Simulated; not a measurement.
# Cr2Ni2O8, PBE +U: a self-consistent calculation at fixed positions

Program: an electronic-structure code (development build), plane waves with its own PAW datasets. The cell is a known structure type with other elements put in, at an estimated volume. It was generated, and needn't be a real material.

## Input

Lengths are in Å, energies in eV and positions fractional. Keys for the starting density, mixing and convergence are left out.

```yaml
crystal:
  lattice:
    - [2.76120433, 4.13878549, 0.0]
    - [2.76120433, -4.13878549, 0.0]
    - [0.0, 0.0, -6.16991209]
  atoms:
    - { symbol: Cr, position: [0.0, 0.0, 0.0], spin: 3.0 }
    - { symbol: Cr, position: [0.0, 0.0, 0.5], spin: 3.0 }
    - { symbol: Ni, position: [0.35, 0.65, 0.75], spin: 2.0 }
    - { symbol: Ni, position: [0.65, 0.35, 0.25], spin: 2.0 }
    - { symbol: O, position: [0.239, 0.761, 0.964] }
    - { symbol: O, position: [0.761, 0.239, 0.464] }
    - { symbol: O, position: [0.761, 0.239, 0.036] }
    - { symbol: O, position: [0.239, 0.761, 0.536] }
    - { symbol: O, position: [0.737, 0.799, 0.75] }
    - { symbol: O, position: [0.263, 0.201, 0.25] }
    - { symbol: O, position: [0.799, 0.737, 0.25] }
    - { symbol: O, position: [0.201, 0.263, 0.75] }
kpoints:
  mp_grid: { grid: [4, 4, 3], shift: [0.0, 0.0, 0.5] }
magnetization:
  spin_polarized: true
scf:
  occupations: { method: gaussian, width: 0.0141 }
hamiltonian:
  pseudopotentials: { kind: paw }
  xc: pbe
  hubbard:
    projectors: all-electron-ortho-atomic
    sites:
      - { species: Cr, l: d, u_eff: 3.89 }
      - { species: Ni, l: d, u_eff: 5.05 }
basis:
  ecutwfc: 420
```

## Result

- Free energy: -22952.8745 eV per cell, -1912.7395 eV per atom (its zero depends on the PAW datasets)
- Energy extrapolated to zero smearing: -22952.8744 eV per cell
- Valence electrons: 112
- k-points at the start of the run: 26 (the crystal's symmetry wasn't imposed)
- Spin: collinear
- Total spin moment of the cell: about 4.0 μB

Electrons near each atom are the smooth valence density's integral over a sphere (radii in Å: Cr 1.40, Ni 1.38, O 0.95). The spheres may overlap, only waves up to 11 Å⁻¹ are summed, and the values aren't ionic charges. The spin moments are the program's own, from other spheres that don't overlap.

| Atom | Electrons | Spin moment, μB |
|---|---|---|
| Cr 1 | 13.76 | 2.36 |
| Cr 2 | 13.76 | 2.36 |
| Ni 3 | 20.08 | 1.12 |
| Ni 4 | 20.13 | -1.07 |
| O 5 | 5.68 | -0.08 |
| O 6 | 5.66 | -0.34 |
| O 7 | 5.66 | -0.34 |
| O 8 | 5.68 | -0.08 |
| O 9 | 5.68 | -0.04 |
| O 10 | 5.68 | -0.31 |
| O 11 | 5.68 | -0.31 |
| O 12 | 5.68 | -0.04 |

Long-wave Fourier components of the smooth valence density, as its integral over the cell times exp(-iG·r), in electrons:

| h k l | d, Å | Re | Im |
|---|---|---|---|
| 0 0 1 | 6.170 | 0.00 | -0.04 |
| 0 1 0 | 4.594 | 8.22 | 0.01 |
| 1 0 0 | 4.594 | 8.22 | -0.01 |
| 1 -1 0 | 4.139 | 11.1 | -0.03 |
| 0 1 1 | 3.685 | -27.3 | 0.00 |
| 0 1 -1 | 3.685 | 27.3 | 0.00 |
| 1 0 1 | 3.685 | 27.3 | 0.00 |
| 1 0 -1 | 3.685 | -27.3 | 0.00 |
| 1 -1 1 | 3.437 | -33.4 | -0.02 |
| 1 -1 -1 | 3.437 | 33.4 | 0.02 |
| 0 0 2 | 3.085 | -10.3 | 0.00 |
| 1 1 0 | 2.761 | 43.1 | 0.00 |
| 0 1 2 | 2.561 | 30.2 | 0.06 |
| 0 1 -2 | 2.561 | 30.2 | 0.06 |

This state isn't known to be the ground state.
